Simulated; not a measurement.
# P3Mg3La3, a composed functional: a self-consistent calculation at fixed positions

Program: an electronic-structure code (development build), plane waves with its own PAW datasets. The cell is a known structure type with other elements put in, at an estimated volume. It was generated, and needn't be a real material.

## Input

Lengths are in Å, energies in eV and positions fractional. Keys for the starting density, mixing and convergence are left out.

```yaml
crystal:
  lattice:
    - [7.653789, 0.0, 0.0]
    - [-3.826894, 6.62838, 0.0]
    - [0.0, 0.0, 4.62731]
  atoms:
    - { symbol: P, position: [0.3333, 0.6667, 0.5] }
    - { symbol: P, position: [0.6667, 0.3333, 0.5] }
    - { symbol: P, position: [0.0, 0.0, 0.0] }
    - { symbol: Mg, position: [0.2415, 0.0, 0.5] }
    - { symbol: Mg, position: [0.7585, 0.7585, 0.5] }
    - { symbol: Mg, position: [0.0, 0.2415, 0.5] }
    - { symbol: La, position: [0.57829, 0.0, 0.0] }
    - { symbol: La, position: [0.42171, 0.42171, 0.0] }
    - { symbol: La, position: [0.0, 0.57829, 0.0] }
kpoints:
  mp_grid: { grid: [3, 3, 4], shift: [0.0, 0.0, 0.5] }
magnetization:
  spin_polarized: false
scf:
  occupations: { method: cold, width: 0.0944 }
  lower_state_search: "off"
hamiltonian:
  pseudopotentials: { kind: paw }
  xc: { exchange: { rpbe: 0.39, pbe: 0.61 }, correlation: pbe }
basis:
  ecutwfc: 420
```

## Result

- Free energy: -26813.2815 eV per cell, -2979.2535 eV per atom (its zero depends on the PAW datasets)
- Energy extrapolated to zero smearing: -26813.2837 eV per cell
- Valence electrons: 78
- k-points at the start of the run: 8
- Spin: not polarised

Electrons near each atom are the smooth valence density's integral over a sphere (radii in Å: P 1.39, Mg 1.40, La 1.40). The spheres may overlap, only waves up to 11 Å⁻¹ are summed, and the values aren't ionic charges.

| Atom | Electrons |
|---|---|
| P 1 | 4.34 |
| P 2 | 4.34 |
| P 3 | 4.24 |
| Mg 4 | 8.84 |
| Mg 5 | 8.84 |
| Mg 6 | 8.84 |
| La 7 | 8.18 |
| La 8 | 8.18 |
| La 9 | 8.18 |

Long-wave Fourier components of the smooth valence density, as its integral over the cell times exp(-iG·r), in electrons:

| h k l | d, Å | Re | Im |
|---|---|---|---|
| 0 1 0 | 6.628 | 3.45 | 0.00 |
| 1 0 0 | 6.628 | 3.45 | 0.00 |
| 1 -1 0 | 6.628 | 3.44 | 0.00 |
| 0 0 1 | 4.627 | -7.95 | 0.00 |
| 1 1 0 | 3.827 | -5.48 | -4.59 |
| 1 -2 0 | 3.827 | -5.48 | -4.59 |
| 2 -1 0 | 3.827 | -5.48 | 4.59 |
| 0 1 1 | 3.794 | -7.45 | 0.00 |
| 0 1 -1 | 3.794 | -7.45 | 0.00 |
| 1 0 1 | 3.794 | -7.45 | 0.00 |
| 1 0 -1 | 3.794 | -7.45 | 0.00 |
| 1 -1 1 | 3.794 | -7.44 | 0.00 |
| 1 -1 -1 | 3.794 | -7.44 | 0.00 |
| 0 2 0 | 3.314 | 2.43 | 0.00 |

This state isn't known to be the ground state.
